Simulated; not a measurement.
# Si2Os2Nd, r2SCAN: a self-consistent calculation at fixed positions

Program: an electronic-structure code (development build), plane waves with its own PAW datasets. The cell is disordered. It was generated, and needn't be a real material.

## Input

Lengths are in Å, energies in eV and positions fractional. Keys for the starting density, mixing and convergence are left out.

```yaml
crystal:
  lattice:
    - [3.992752, 0.376531, 0.96714]
    - [0.463681, 4.527898, 0.008041]
    - [-0.19579, 0.470633, 4.96866]
  atoms:
    - { symbol: Si, position: [0.486107, 0.335329, 0.029187] }
    - { symbol: Si, position: [0.559997, 0.382619, 0.583502] }
    - { symbol: Os, position: [0.986092, 0.486935, 0.768937] }
    - { symbol: Os, position: [0.943652, 0.581529, 0.252912] }
    - { symbol: Nd, position: [0.29149, 0.959399, 0.455813] }
kpoints:
  mp_grid: { grid: [5, 4, 4], shift: [0.0, 0.0, 0.5] }
magnetization:
  spin_polarized: false
scf:
  occupations: { method: gaussian, width: 0.1238 }
  lower_state_search: standard
hamiltonian:
  pseudopotentials: { kind: paw }
  xc: r2scan
basis:
  ecutwfc: 500
```

## Result

- Free energy: -31413.6443 eV per cell, -6282.7289 eV per atom (its zero depends on the PAW datasets)
- Energy extrapolated to zero smearing: -31413.6054 eV per cell
- Valence electrons: 54
- k-points at the start of the run: 40
- Spin: not polarised

Electrons near each atom are the smooth valence density's integral over a sphere (radii in Å: Si 1.40, Os 1.40, Nd 1.40). The spheres may overlap, only waves up to 11 Å⁻¹ are summed, and the values aren't ionic charges.

| Atom | Electrons |
|---|---|
| Si 1 | 3.90 |
| Si 2 | 4.54 |
| Os 3 | 15.41 |
| Os 4 | 15.24 |
| Nd 5 | 11.89 |

Long-wave Fourier components of the smooth valence density, as its integral over the cell times exp(-iG·r), in electrons:

| h k l | d, Å | Re | Im |
|---|---|---|---|
| 0 0 1 | 4.883 | -8.26 | -2.07 |
| 0 1 0 | 4.462 | -16.5 | 3.92 |
| 1 0 0 | 3.976 | 16.2 | -2.97 |
| 1 0 1 | 3.419 | 3.05 | 7.18 |
| 0 1 1 | 3.388 | -1.13 | -6.04 |
| 1 1 0 | 3.267 | -17.7 | -5.61 |
| 0 1 -1 | 3.207 | -13.6 | 1.18 |
| 1 1 1 | 3.002 | -0.08 | 7.24 |
| 1 0 -1 | 2.830 | 1.81 | 4.70 |
| 1 -1 0 | 2.739 | -15.6 | -12.7 |
| 1 1 -1 | 2.497 | -1.85 | 4.48 |
| 1 -1 1 | 2.495 | -4.86 | 2.60 |
| 0 0 2 | 2.441 | -9.25 | 3.94 |
| 1 -1 -1 | 2.295 | 7.18 | 5.28 |

This state isn't known to be the ground state.
